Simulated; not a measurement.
# Ag2As8Au2N, a composed functional: a self-consistent calculation at fixed positions

Program: an electronic-structure code (development build), plane waves with its own PAW datasets. The cell is a crystal's, with a point defect. It was generated, and needn't be a real material.

## Input

Lengths are in Å, energies in eV and positions fractional. Keys for the starting density, mixing and convergence are left out.

```yaml
crystal:
  lattice:
    - [0.018646, 6.491079, -0.005278]
    - [6.616144, 0.018646, 0.086831]
    - [3.236302, 3.259792, -6.03622]
  atoms:
    - { symbol: Ag, position: [0.255712, 0.251082, 0.502688] }
    - { symbol: Ag, position: [0.750383, 0.748264, 0.49861] }
    - { symbol: As, position: [0.546753, 0.055564, 0.240905] }
    - { symbol: As, position: [0.058361, 0.23263, 0.226124] }
    - { symbol: As, position: [0.20029, 0.709155, 0.234135] }
    - { symbol: As, position: [0.703048, 0.545772, 0.242603] }
    - { symbol: As, position: [0.949245, 0.790729, 0.751081] }
    - { symbol: As, position: [0.445026, 0.959592, 0.773103] }
    - { symbol: As, position: [0.28414, 0.436507, 0.760497] }
    - { symbol: As, position: [0.787045, 0.295568, 0.734616] }
    - { symbol: Au, position: [0.500769, 0.009865, 0.985565] }
    - { symbol: Au, position: [0.01482, 0.493811, 0.006408] }
    - { symbol: "N", position: [0.940201, 0.956025, 0.005417] }
kpoints:
  mp_grid: { grid: [3, 3, 3], shift: [0.0, 0.0, 0.0] }
magnetization:
  spin_polarized: false
scf:
  occupations: { method: tetrahedron }
  lower_state_search: "off"
hamiltonian:
  pseudopotentials: { kind: paw }
  xc: { exchange: r2scan, correlation: pbesol }
basis:
  ecutwfc: 500
```

## Result

- Free energy: -80905.4092 eV per cell, -6223.4930 eV per atom (its zero depends on the PAW datasets)
- Valence electrons: 201
- k-points at the start of the run: 14
- Spin: not polarised

Electrons near each atom are the smooth valence density's integral over a sphere (radii in Å: Ag 1.40, As 1.40, Au 1.40, N 1.02). The spheres may overlap, only waves up to 11 Å⁻¹ are summed, and the values aren't ionic charges.

| Atom | Electrons |
|---|---|
| Ag 1 | 17.96 |
| Ag 2 | 17.94 |
| As 3 | 14.08 |
| As 4 | 14.82 |
| As 5 | 14.05 |
| As 6 | 14.13 |
| As 7 | 13.97 |
| As 8 | 14.89 |
| As 9 | 14.35 |
| As 10 | 14.22 |
| Au 11 | 19.21 |
| Au 12 | 19.21 |
| N 13 | 4.34 |

Long-wave Fourier components of the smooth valence density, as its integral over the cell times exp(-iG·r), in electrons:

| h k l | d, Å | Re | Im |
|---|---|---|---|
| 0 0 1 | 6.075 | 10.0 | 0.85 |
| 0 1 0 | 5.875 | 2.11 | -3.26 |
| 0 1 1 | 5.746 | 7.16 | 4.50 |
| 1 0 1 | 5.729 | 3.94 | -5.23 |
| 1 0 0 | 5.721 | 3.82 | -1.00 |
| 1 1 1 | 4.646 | -19.6 | 2.15 |
| 1 -1 0 | 4.620 | -17.5 | -1.86 |
| 1 1 0 | 3.722 | -57.4 | 5.48 |
| 1 -1 1 | 3.713 | -51.4 | 4.16 |
| 1 1 2 | 3.660 | -50.8 | -3.45 |
| 1 -1 -1 | 3.643 | -53.4 | 2.66 |
| 0 1 -1 | 3.496 | 3.99 | -3.25 |
| 1 0 2 | 3.439 | 4.74 | -8.42 |
| 1 0 -1 | 3.433 | 3.17 | -1.63 |

This state isn't known to be the ground state.
